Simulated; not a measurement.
# Bi2Mg2Ba, a composed functional: a self-consistent calculation at fixed positions

Program: an electronic-structure code (development build), plane waves with its own PAW datasets. The cell is a known structure type with other elements put in, at an estimated volume, with no exact symmetry. It was generated, and needn't be a real material.

## Input

Lengths are in Å, energies in eV and positions fractional. Keys for the starting density, mixing and convergence are left out.

```yaml
crystal:
  lattice:
    - [2.39607517, 4.18593798, -0.07451977]
    - [-2.47201906, 4.22978465, -0.020603]
    - [-0.09119304, -0.09288828, 8.26816282]
  atoms:
    - { symbol: Bi, position: [0.329155, 0.387052, 0.264767] }
    - { symbol: Bi, position: [0.664506, 0.707867, 0.752405] }
    - { symbol: Mg, position: [0.381685, 0.292303, 0.636289] }
    - { symbol: Mg, position: [0.595906, 0.675661, 0.391522] }
    - { symbol: Ba, position: [0.965113, 0.051194, 0.010415] }
kpoints:
  mp_grid: { grid: [4, 4, 2], shift: [0.5, 0.0, 0.0] }
magnetization:
  spin_polarized: false
scf:
  occupations: { method: fermi_dirac }
  lower_state_search: "off"
hamiltonian:
  pseudopotentials: { kind: paw }
  xc: { exchange: { slater: 0.61, rpw86: 0.39 }, correlation: pbe }
basis:
  ecutwfc: 420
```

## Result

- Free energy: -34005.0577 eV per cell, -6801.0115 eV per atom (its zero depends on the PAW datasets)
- Energy extrapolated to zero smearing: -34005.0555 eV per cell
- Valence electrons: 60
- k-points at the start of the run: 16
- Spin: not polarised

Electrons near each atom are the smooth valence density's integral over a sphere (radii in Å: Bi 1.40, Mg 1.40, Ba 1.40). The spheres may overlap, only waves up to 11 Å⁻¹ are summed, and the values aren't ionic charges.

| Atom | Electrons |
|---|---|
| Bi 1 | 13.04 |
| Bi 2 | 13.03 |
| Mg 3 | 8.87 |
| Mg 4 | 8.92 |
| Ba 5 | 7.35 |

Long-wave Fourier components of the smooth valence density, as the integral over the cell of the density times exp(-iG·r), in electrons:

| h k l | d, Å | Re | Im |
|---|---|---|---|
| 0 0 1 | 8.265 | -6.06 | 0.66 |
| 0 1 0 | 4.247 | -11.4 | 1.06 |
| 1 1 0 | 4.207 | -8.95 | 1.41 |
| 1 0 0 | 4.179 | -17.7 | 0.09 |
| 0 0 2 | 4.133 | -15.0 | 1.47 |
| 0 1 1 | 3.790 | 3.21 | 3.97 |
| 1 1 -1 | 3.784 | 1.35 | 7.08 |
| 1 0 -1 | 3.776 | 24.0 | 2.95 |
| 0 1 -1 | 3.765 | 15.2 | -6.49 |
| 1 1 1 | 3.715 | 14.3 | -7.10 |
| 1 0 1 | 3.684 | 3.52 | 1.02 |
| 1 0 -2 | 2.985 | 17.9 | 4.03 |
| 1 1 -2 | 2.982 | -1.04 | -5.97 |
| 0 1 2 | 2.974 | -1.64 | -4.20 |

This state isn't known to be the ground state.
